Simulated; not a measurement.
# Ge4Ce2, PBE +U: a self-consistent calculation at fixed positions

Program: an electronic-structure code (development build), plane waves with its own PAW datasets. The cell is strained, with displaced atoms. It was generated, and needn't be a real material.

## Input

Lengths are in Å, energies in eV and positions fractional. Keys for the starting density, mixing and convergence are left out.

```yaml
crystal:
  lattice:
    - [0.053553, 4.367384, -0.00445]
    - [4.101164, 0.053553, 0.052241]
    - [1.989369, 2.217964, -6.630439]
  atoms:
    - { symbol: Ge, position: [0.453525, 0.465987, 0.166034], spin: 0.6 }
    - { symbol: Ge, position: [0.152382, 0.675489, 0.657567], spin: 0.6 }
    - { symbol: Ge, position: [0.351582, 0.886066, 0.338798], spin: 0.6 }
    - { symbol: Ge, position: [0.549607, 0.416825, 0.846368], spin: 0.6 }
    - { symbol: Ce, position: [0.943577, 0.054251, 0.015809], spin: 3.0 }
    - { symbol: Ce, position: [0.682855, 0.274209, 0.512575], spin: 3.0 }
kpoints:
  mp_grid: { grid: [4, 5, 3], shift: [0.0, 0.5, 0.0] }
magnetization:
  spin_polarized: true
scf:
  occupations: { method: fermi_dirac }
  lower_state_search: "off"
hamiltonian:
  pseudopotentials: { kind: paw }
  xc: pbe
  hubbard:
    projectors: all-electron-ortho-atomic
    sites: [{ species: Ce, l: f, u: 3.19, j: 0.75 }]
basis:
  ecutwfc: 420
```

## Result

- Free energy: -30329.7590 eV per cell, -5054.9598 eV per atom (its zero depends on the PAW datasets)
- Valence electrons: 80
- Spin: collinear
- Total spin moment of the cell: about 2.0 μB

Electrons near each atom are the smooth valence density's integral over a sphere (radii in Å: Ge 1.40, Ce 1.40). The spheres may overlap, only waves up to 11 Å⁻¹ are summed, and the values aren't ionic charges. The spin moments are the program's own, from other spheres that don't overlap.

| Atom | Electrons | Spin moment, μB |
|---|---|---|
| Ge 1 | 13.49 | 0.00 |
| Ge 2 | 13.42 | 0.00 |
| Ge 3 | 13.61 | 0.00 |
| Ge 4 | 13.51 | 0.01 |
| Ce 5 | 9.56 | 0.90 |
| Ce 6 | 9.56 | 0.91 |

Long-wave Fourier components of the smooth valence density, as the integral over the cell of the density times exp(-iG·r), in electrons:

| h k l | d, Å | Re | Im |
|---|---|---|---|
| 0 0 1 | 6.653 | -0.10 | -0.87 |
| 1 0 1 | 4.152 | -7.95 | 17.1 |
| 1 0 0 | 4.145 | -18.1 | -9.19 |
| 0 1 0 | 3.946 | -11.8 | 0.34 |
| 0 1 1 | 3.889 | -4.57 | -19.7 |
| 0 0 2 | 3.326 | -6.71 | -1.49 |
| 1 0 2 | 3.116 | 6.23 | 1.41 |
| 1 0 -1 | 3.107 | 1.46 | -3.38 |
| 0 1 -1 | 3.050 | -6.63 | 0.15 |
| 1 1 1 | 3.027 | -6.18 | 6.36 |
| 0 1 2 | 2.972 | 13.5 | 0.89 |
| 1 -1 0 | 2.951 | -3.22 | -9.43 |
| 1 1 0 | 2.773 | 30.0 | 6.50 |
| 1 1 2 | 2.737 | 16.1 | -4.28 |

This state isn't known to be the ground state. An open f shell has many self-consistent states, and a run often ends in a higher one.
